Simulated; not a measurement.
# BCl4GeLu, r2SCAN: a self-consistent calculation at fixed positions

Program: an electronic-structure code (development build), plane waves with its own PAW datasets. The cell is a known structure type with other elements put in, at an estimated volume. It was generated, and needn't be a real material.

## Input

Lengths are in Å, energies in eV and positions fractional. Keys for the starting density, mixing and convergence are left out.

```yaml
crystal:
  lattice:
    - [0.0, 6.008874, 0.0]
    - [6.008874, 0.0, 0.0]
    - [3.004437, 3.004437, -4.605833]
  atoms:
    - { symbol: B, position: [0.75, 0.25, 0.5] }
    - { symbol: Cl, position: [0.4177, 0.3012, 0.7358] }
    - { symbol: Cl, position: [0.6988, 0.1535, 0.2642] }
    - { symbol: Cl, position: [0.8465, 0.963, 0.7358] }
    - { symbol: Cl, position: [0.037, 0.5823, 0.2642] }
    - { symbol: Ge, position: [0.0, 0.0, 0.0] }
    - { symbol: Lu, position: [0.5, 0.5, 0.0] }
kpoints:
  mp_grid: { grid: [4, 4, 4], shift: [0.0, 0.0, 0.0] }
magnetization:
  spin_polarized: false
scf:
  occupations: { method: cold, width: 0.057 }
  lower_state_search: "off"
hamiltonian:
  pseudopotentials: { kind: paw }
  xc: r2scan
basis:
  ecutwfc: 500
```

## Result

- Free energy: -23534.4444 eV per cell, -3362.0635 eV per atom (its zero depends on the PAW datasets)
- Energy extrapolated to zero smearing: -23534.4456 eV per cell
- Valence electrons: 70
- k-points at the start of the run: 14
- Spin: not polarised

Electrons near each atom are the smooth valence density's integral over a sphere (radii in Å: B 1.15, Cl 1.28, Ge 1.40, Lu 1.40). The spheres may overlap, only waves up to 11 Å⁻¹ are summed, and the values aren't ionic charges.

| Atom | Electrons |
|---|---|
| B 1 | 2.93 |
| Cl 2 | 6.40 |
| Cl 3 | 6.40 |
| Cl 4 | 6.40 |
| Cl 5 | 6.40 |
| Ge 6 | 13.07 |
| Lu 7 | 22.82 |

Long-wave Fourier components of the smooth valence density, as its integral over the cell times exp(-iG·r), in electrons:

| h k l | d, Å | Re | Im |
|---|---|---|---|
| 0 1 0 | 5.033 | -7.29 | -7.81 |
| 0 1 1 | 5.033 | -7.29 | 7.81 |
| 1 0 0 | 5.033 | -7.29 | 7.81 |
| 1 0 1 | 5.033 | -7.29 | -7.81 |
| 0 0 1 | 4.606 | 28.4 | 0.00 |
| 1 1 1 | 4.249 | 27.4 | 0.00 |
| 1 -1 0 | 4.249 | 27.4 | 0.00 |
| 1 1 0 | 3.123 | 28.8 | 12.4 |
| 1 1 2 | 3.123 | 28.8 | -12.4 |
| 1 -1 1 | 3.123 | 28.8 | 12.4 |
| 1 -1 -1 | 3.123 | 28.8 | -12.4 |
| 0 2 1 | 3.004 | 18.2 | 0.00 |
| 2 0 1 | 3.004 | 18.2 | 0.00 |
| 0 1 2 | 2.734 | -8.43 | 1.63 |

This state isn't known to be the ground state.
